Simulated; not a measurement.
# ZrCo3B2Au2Mg2, a composed functional: a self-consistent calculation at fixed positions

Program: an electronic-structure code (development build), plane waves with its own PAW datasets. The cell is a stack of two films. It was generated, and needn't be a real material.

## Input

Lengths are in Å, energies in eV and positions fractional. Keys for the starting density, mixing and convergence are left out.

```yaml
crystal:
  lattice:
    - [3.215321, 0.007716, 0.008156]
    - [0.009941, 4.146619, 0.00384]
    - [0.027716, 0.01013, 10.94392]
  atoms:
    - { symbol: Zr, position: [0.237405, 0.562999, 0.073946] }
    - { symbol: Co, position: [0.718677, 0.316151, 0.295282], spin: 3.0 }
    - { symbol: Co, position: [0.734669, 0.059091, 0.075689], spin: 3.0 }
    - { symbol: Co, position: [0.735209, 0.814418, 0.300021], spin: 3.0 }
    - { symbol: B, position: [0.233672, 0.044793, 0.224572] }
    - { symbol: B, position: [0.203206, 0.562291, 0.377581] }
    - { symbol: Au, position: [0.13157, 0.019213, 0.64855] }
    - { symbol: Au, position: [0.133363, 0.013138, 0.912787] }
    - { symbol: Mg, position: [0.629198, 0.515966, 0.529041] }
    - { symbol: Mg, position: [0.63828, 0.526187, 0.786067] }
kpoints:
  mp_grid: { grid: [6, 4, 2], shift: [0.5, 0.0, 0.0] }
magnetization:
  spin_polarized: true
scf:
  occupations: { method: fermi_dirac, width: 0.1428 }
hamiltonian:
  pseudopotentials: { kind: paw }
  xc: { exchange: r2scan, correlation: pbe }
basis:
  ecutwfc: 500
```

## Result

- Free energy: -50074.9961 eV per cell, -5007.4996 eV per atom (its zero depends on the PAW datasets)
- Energy extrapolated to zero smearing: -50074.8101 eV per cell
- Valence electrons: 127
- k-points at the start of the run: 24
- Spin: collinear
- Total spin moment of the cell: about 3.0 μB

Electrons near each atom are the smooth valence density's integral over a sphere (radii in Å: Zr 1.40, Co 1.39, B 1.15, Au 1.40, Mg 1.40). The spheres may overlap, only waves up to 11 Å⁻¹ are summed, and the values aren't ionic charges. The spin moments are the program's own, from other spheres that don't overlap.

| Atom | Electrons | Spin moment, μB |
|---|---|---|
| Zr 1 | 10.22 | -0.12 |
| Co 2 | 17.69 | 1.25 |
| Co 3 | 17.39 | 0.87 |
| Co 4 | 17.75 | 1.22 |
| B 5 | 2.99 | -0.05 |
| B 6 | 2.84 | -0.03 |
| Au 7 | 17.83 | 0.00 |
| Au 8 | 18.21 | 0.01 |
| Mg 9 | 9.12 | 0.00 |
| Mg 10 | 8.90 | 0.01 |

Long-wave Fourier components of the smooth valence density, as its integral over the cell times exp(-iG·r), in electrons:

| h k l | d, Å | Re | Im |
|---|---|---|---|
| 0 0 1 | 10.944 | 10.8 | -13.7 |
| 0 0 2 | 5.472 | -9.98 | -1.49 |
| 0 1 0 | 4.147 | 19.1 | -2.69 |
| 0 1 1 | 3.880 | 15.9 | 2.99 |
| 0 1 -1 | 3.875 | 17.0 | -9.72 |
| 0 0 3 | 3.648 | 25.5 | 12.7 |
| 0 1 2 | 3.308 | 0.05 | -9.29 |
| 0 1 -2 | 3.302 | 8.19 | 7.47 |
| 1 0 0 | 3.215 | 3.15 | 21.9 |
| 1 0 1 | 3.089 | 36.4 | 1.88 |
| 1 0 -1 | 3.081 | -24.4 | -15.7 |
| 1 0 2 | 2.778 | -4.94 | -18.1 |
| 1 0 -2 | 2.766 | 11.2 | -14.4 |
| 0 1 3 | 2.741 | 19.9 | 9.38 |

This state isn't known to be the ground state.
